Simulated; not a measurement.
# Cd2In4O8, LDA: a self-consistent calculation at fixed positions

Program: an electronic-structure code (development build), plane waves with its own PAW datasets. The cell is a known structure type with other elements put in, then strained and with its atoms displaced. It was generated, and needn't be a real material.

## Input

Lengths are in Å, energies in eV and positions fractional. Keys for the starting density, mixing and convergence are left out.

```yaml
crystal:
  lattice:
    - [0.0373, 4.749034, 4.860451]
    - [4.81014, 0.055809, 4.841942]
    - [4.788085, 4.70847, 0.077865]
  atoms:
    - { symbol: Cd, position: [0.997951, 0.000943, 0.002687] }
    - { symbol: Cd, position: [0.251154, 0.252086, 0.248226] }
    - { symbol: In, position: [0.616731, 0.63006, 0.630003] }
    - { symbol: In, position: [0.126984, 0.62555, 0.622261] }
    - { symbol: In, position: [0.629342, 0.617771, 0.127112] }
    - { symbol: In, position: [0.628954, 0.126095, 0.623768] }
    - { symbol: O, position: [0.391145, 0.376825, 0.387391] }
    - { symbol: O, position: [0.401346, 0.866917, 0.865562] }
    - { symbol: O, position: [0.386097, 0.380465, 0.848624] }
    - { symbol: O, position: [0.866807, 0.409666, 0.859997] }
    - { symbol: O, position: [0.843849, 0.386796, 0.386247] }
    - { symbol: O, position: [0.868549, 0.86318, 0.867206] }
    - { symbol: O, position: [0.386217, 0.841527, 0.387575] }
    - { symbol: O, position: [0.87389, 0.859473, 0.405657] }
kpoints:
  mp_grid: { grid: [3, 4, 4], shift: [0.0, 0.5, 0.0] }
magnetization:
  spin_polarized: false
scf:
  occupations: { method: cold, width: 0.0823 }
  lower_state_search: "off"
hamiltonian:
  pseudopotentials: { kind: paw }
  xc: lda
basis:
  ecutwfc: 420
```

## Result

- Free energy: -42505.2408 eV per cell, -3036.0886 eV per atom (its zero depends on the PAW datasets)
- Energy extrapolated to zero smearing: -42505.2408 eV per cell
- Valence electrons: 140
- k-points at the start of the run: 24
- Spin: not polarised

Electrons near each atom are the smooth valence density's integral over a sphere (radii in Å: Cd 1.40, In 1.40, O 0.95). The spheres may overlap, only waves up to 11 Å⁻¹ are summed, and the values aren't ionic charges.

| Atom | Electrons |
|---|---|
| Cd 1 | 18.70 |
| Cd 2 | 18.69 |
| In 3 | 11.40 |
| In 4 | 11.42 |
| In 5 | 11.41 |
| In 6 | 11.41 |
| O 7 | 5.54 |
| O 8 | 5.54 |
| O 9 | 5.55 |
| O 10 | 5.55 |
| O 11 | 5.55 |
| O 12 | 5.53 |
| O 13 | 5.55 |
| O 14 | 5.55 |

Long-wave Fourier components of the smooth valence density, as its integral over the cell times exp(-iG·r), in electrons:

| h k l | d, Å | Re | Im |
|---|---|---|---|
| 1 1 1 | 5.566 | -0.50 | -0.66 |
| 1 0 0 | 5.509 | -0.58 | 0.52 |
| 0 1 0 | 5.480 | -1.00 | 0.40 |
| 0 0 1 | 5.447 | -0.54 | 0.40 |
| 1 1 0 | 4.811 | 0.74 | 0.53 |
| 0 1 1 | 4.780 | -0.58 | -0.31 |
| 1 0 1 | 4.700 | 0.51 | -0.17 |
| 1 2 1 | 3.412 | 29.6 | 0.41 |
| 2 1 1 | 3.397 | 29.4 | -1.31 |
| 1 0 -1 | 3.370 | 29.2 | 0.59 |
| 1 1 2 | 3.357 | 29.3 | 0.53 |
| 1 -1 0 | 3.346 | 29.2 | -0.73 |
| 0 1 -1 | 3.329 | 29.3 | -0.65 |
| 2 2 1 | 2.921 | 21.9 | -23.2 |

This state isn't known to be the ground state.
